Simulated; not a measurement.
# Pb2Bi2Cl2O4, PBEsol: a self-consistent calculation at fixed positions

Program: an electronic-structure code (development build), plane waves with its own PAW datasets. The cell is strained, with displaced atoms. It was generated, and needn't be a real material.

## Input

Lengths are in Å, energies in eV and positions fractional. Keys for the starting density, mixing and convergence are left out.

```yaml
crystal:
  lattice:
    - [-5.511078, -0.031217, 0.021305]
    - [-0.030928, -5.611439, -0.025093]
    - [2.732016, 0.043571, 6.127715]
  atoms:
    - { symbol: Pb, position: [0.39105, 0.754767, 0.76539] }
    - { symbol: Pb, position: [0.618533, 0.241475, 0.2262] }
    - { symbol: Bi, position: [0.087156, 0.754389, 0.183783] }
    - { symbol: Bi, position: [0.909241, 0.249765, 0.812726] }
    - { symbol: Cl, position: [0.750242, 0.757719, 0.487687] }
    - { symbol: Cl, position: [0.247343, 0.250059, 0.501302] }
    - { symbol: O, position: [0.745835, 0.99822, 0.997116] }
    - { symbol: O, position: [0.244985, 0.502413, 0.996026] }
    - { symbol: O, position: [0.249486, 0.998838, 0.998569] }
    - { symbol: O, position: [0.747572, 0.496101, 0.004794] }
kpoints:
  mp_grid: { grid: [4, 3, 3], shift: [0.5, 0.0, 0.0] }
magnetization:
  spin_polarized: false
scf:
  occupations: { method: cold, width: 0.0248 }
  lower_state_search: "off"
hamiltonian:
  pseudopotentials: { kind: paw }
  xc: pbesol
basis:
  ecutwfc: 420
```

## Result

- Free energy: -52361.3926 eV per cell, -5236.1393 eV per atom (its zero depends on the PAW datasets)
- Energy extrapolated to zero smearing: -52361.3926 eV per cell
- Valence electrons: 96
- k-points at the start of the run: 18
- Spin: not polarised

Electrons near each atom are the smooth valence density's integral over a sphere (radii in Å: Pb 1.40, Bi 1.40, Cl 1.28, O 0.95). The spheres may overlap, only waves up to 11 Å⁻¹ are summed, and the values aren't ionic charges.

| Atom | Electrons |
|---|---|
| Pb 1 | 11.87 |
| Pb 2 | 11.90 |
| Bi 3 | 12.69 |
| Bi 4 | 12.68 |
| Cl 5 | 6.16 |
| Cl 6 | 6.16 |
| O 7 | 5.62 |
| O 8 | 5.59 |
| O 9 | 5.61 |
| O 10 | 5.60 |

Long-wave Fourier components of the smooth valence density, as its integral over the cell times exp(-iG·r), in electrons:

| h k l | d, Å | Re | Im |
|---|---|---|---|
| 0 0 1 | 6.138 | 23.2 | -0.12 |
| 0 1 0 | 5.611 | 1.54 | 0.05 |
| 1 0 0 | 5.042 | 3.13 | 0.69 |
| 1 0 -1 | 5.013 | 1.88 | 0.89 |
| 0 1 -1 | 4.160 | -0.04 | 0.08 |
| 0 1 1 | 4.123 | -0.04 | -0.54 |
| 1 1 -1 | 3.764 | -14.0 | 0.23 |
| 1 1 0 | 3.763 | 12.6 | -0.06 |
| 1 -1 0 | 3.738 | -13.6 | 0.55 |
| 1 -1 -1 | 3.713 | 13.5 | -0.61 |
| 1 0 1 | 3.298 | 6.93 | -0.08 |
| 1 0 -2 | 3.273 | 6.13 | -0.80 |
| 0 0 2 | 3.069 | -0.46 | -0.32 |
| 1 1 -2 | 2.845 | -31.5 | 1.68 |

This state isn't known to be the ground state.
